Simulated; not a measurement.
# Ca3Pb7Ag2, PBEsol: a self-consistent calculation at fixed positions

Program: an electronic-structure code (development build), plane waves with its own PAW datasets. The cell is a known structure type with other elements put in, at an estimated volume. It was generated, and needn't be a real material.

## Input

Lengths are in Å, energies in eV and positions fractional. Keys for the starting density, mixing and convergence are left out.

```yaml
crystal:
  lattice:
    - [3.272278, 5.667744, 0.0]
    - [-3.272278, 5.667744, 0.0]
    - [0.0, -3.778496, 10.409424]
  atoms:
    - { symbol: Ca, position: [0.1429, 0.1429, 0.4287] }
    - { symbol: Ca, position: [0.8571, 0.8571, 0.5713] }
    - { symbol: Pb, position: [0.581, 0.581, 0.254] }
    - { symbol: Pb, position: [0.092, 0.581, 0.254] }
    - { symbol: Pb, position: [0.581, 0.092, 0.254] }
    - { symbol: Pb, position: [0.908, 0.419, 0.746] }
    - { symbol: Pb, position: [0.419, 0.419, 0.746] }
    - { symbol: Pb, position: [0.419, 0.908, 0.746] }
    - { symbol: Pb, position: [0.5, 0.5, 0.5] }
    - { symbol: Ca, position: [0.0, 0.0, 0.0] }
    - { symbol: Ag, position: [0.3356, 0.3356, 0.0068] }
    - { symbol: Ag, position: [0.6644, 0.6644, 0.9932] }
kpoints:
  mp_grid: { grid: [3, 3, 2], shift: [0.5, 0.5, 0.5] }
magnetization:
  spin_polarized: false
scf:
  occupations: { method: methfessel_paxton, width: 0.066 }
  lower_state_search: "off"
hamiltonian:
  pseudopotentials: { kind: paw }
  xc: pbesol
basis:
  ecutwfc: 420
```

## Result

- Free energy: -102711.0832 eV per cell, -8559.2569 eV per atom (its zero depends on the PAW datasets)
- Energy extrapolated to zero smearing: -102711.0836 eV per cell
- Valence electrons: 166
- k-points at the start of the run: 6
- Spin: not polarised

Electrons near each atom are the smooth valence density's integral over a sphere (radii in Å: Ca 1.40, Pb 1.40, Ag 1.40). The spheres may overlap, only waves up to 11 Å⁻¹ are summed, and the values aren't ionic charges.

| Atom | Electrons |
|---|---|
| Ca 1 | 8.31 |
| Ca 2 | 8.31 |
| Pb 3 | 12.03 |
| Pb 4 | 12.02 |
| Pb 5 | 12.02 |
| Pb 6 | 12.02 |
| Pb 7 | 12.03 |
| Pb 8 | 12.02 |
| Pb 9 | 12.09 |
| Ca 10 | 8.20 |
| Ag 11 | 17.89 |
| Ag 12 | 17.89 |

Long-wave Fourier components of the smooth valence density, as its integral over the cell times exp(-iG·r), in electrons:

| h k l | d, Å | Re | Im |
|---|---|---|---|
| 0 0 1 | 10.409 | 14.0 | 0.00 |
| 1 1 -1 | 5.577 | -31.5 | 0.00 |
| 0 1 0 | 5.577 | -31.5 | 0.00 |
| 1 0 0 | 5.577 | -31.5 | 0.00 |
| 1 1 0 | 5.328 | -9.29 | 0.00 |
| 0 1 -1 | 5.328 | -9.37 | 0.00 |
| 1 0 -1 | 5.328 | -9.37 | 0.00 |
| 0 0 2 | 5.205 | -5.12 | 0.00 |
| 1 1 -2 | 4.587 | -3.39 | 0.00 |
| 0 1 1 | 4.587 | -3.44 | 0.00 |
| 1 0 1 | 4.587 | -3.44 | 0.00 |
| 1 1 1 | 4.197 | -1.08 | 0.00 |
| 0 1 -2 | 4.197 | -1.11 | 0.00 |
| 1 0 -2 | 4.197 | -1.11 | 0.00 |

This state isn't known to be the ground state.
